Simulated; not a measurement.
# Ti10Ni2Sb4, r2SCAN: a self-consistent calculation at fixed positions

Program: an electronic-structure code (development build), plane waves with its own PAW datasets. The cell is a known structure type with other elements put in, at an estimated volume. It was generated, and needn't be a real material.

## Input

Lengths are in Å, energies in eV and positions fractional. Keys for the starting density, mixing and convergence are left out.

```yaml
crystal:
  lattice:
    - [0.0, 0.0, 5.368403]
    - [5.296676, -5.296676, 2.684201]
    - [5.296676, 5.296676, -2.684201]
  atoms:
    - { symbol: Ti, position: [0.2105, 0.8587, 0.2797] }
    - { symbol: Ti, position: [0.0692, 0.7203, 0.8587] }
    - { symbol: Ti, position: [0.7895, 0.1413, 0.7203] }
    - { symbol: Ti, position: [0.9308, 0.2797, 0.1413] }
    - { symbol: Ti, position: [0.2895, 0.2797, 0.8587] }
    - { symbol: Ti, position: [0.4308, 0.8587, 0.7203] }
    - { symbol: Ti, position: [0.7105, 0.7203, 0.1413] }
    - { symbol: Ti, position: [0.5692, 0.1413, 0.2797] }
    - { symbol: Ti, position: [0.75, 0.5, 0.5] }
    - { symbol: Ti, position: [0.25, 0.5, 0.5] }
    - { symbol: Ni, position: [0.25, 0.0, 0.0] }
    - { symbol: Ni, position: [0.75, 0.0, 0.0] }
    - { symbol: Sb, position: [0.6635, 0.5, 0.827] }
    - { symbol: Sb, position: [0.1635, 0.173, 0.5] }
    - { symbol: Sb, position: [0.3365, 0.5, 0.173] }
    - { symbol: Sb, position: [0.8365, 0.827, 0.5] }
kpoints:
  mp_grid: { grid: [4, 3, 3], shift: [0.0, 0.5, 0.5] }
magnetization:
  spin_polarized: false
scf:
  occupations: { method: fermi_dirac }
  lower_state_search: "off"
hamiltonian:
  pseudopotentials: { kind: paw }
  xc: r2scan
basis:
  ecutwfc: 500
```

## Result

- Free energy: -62738.2530 eV per cell, -3921.1408 eV per atom (its zero depends on the PAW datasets)
- Energy extrapolated to zero smearing: -62737.9026 eV per cell
- Valence electrons: 216
- k-points at the start of the run: 14
- Spin: not polarised

Electrons near each atom are the smooth valence density's integral over a sphere (radii in Å: Ti 1.40, Ni 1.38, Sb 1.40). The spheres may overlap, only waves up to 11 Å⁻¹ are summed, and the values aren't ionic charges.

| Atom | Electrons |
|---|---|
| Ti 1 | 10.69 |
| Ti 2 | 10.69 |
| Ti 3 | 10.69 |
| Ti 4 | 10.69 |
| Ti 5 | 10.69 |
| Ti 6 | 10.69 |
| Ti 7 | 10.69 |
| Ti 8 | 10.69 |
| Ti 9 | 10.91 |
| Ti 10 | 10.91 |
| Ni 11 | 17.70 |
| Ni 12 | 17.70 |
| Sb 13 | 13.35 |
| Sb 14 | 13.35 |
| Sb 15 | 13.35 |
| Sb 16 | 13.35 |

Long-wave Fourier components of the smooth valence density, as its integral over the cell times exp(-iG·r), in electrons:

| h k l | d, Å | Re | Im |
|---|---|---|---|
| 0 0 1 | 7.491 | 17.4 | 0.00 |
| 0 1 0 | 7.491 | 17.4 | 0.00 |
| 0 1 -1 | 5.297 | 20.6 | 0.00 |
| 0 1 1 | 5.297 | 20.6 | 0.00 |
| 0 0 2 | 3.745 | 17.4 | 0.00 |
| 0 2 0 | 3.745 | 17.4 | 0.00 |
| 1 0 1 | 3.552 | -12.9 | 0.00 |
| 1 0 -2 | 3.552 | 12.9 | 0.00 |
| 1 1 -2 | 3.552 | -12.9 | 0.00 |
| 1 2 -1 | 3.552 | 12.9 | 0.00 |
| 1 -1 0 | 3.552 | 12.9 | 0.00 |
| 1 1 1 | 3.552 | 12.9 | 0.00 |
| 1 2 0 | 3.552 | -12.9 | 0.00 |
| 1 -1 -1 | 3.552 | -12.9 | 0.00 |

This state isn't known to be the ground state.
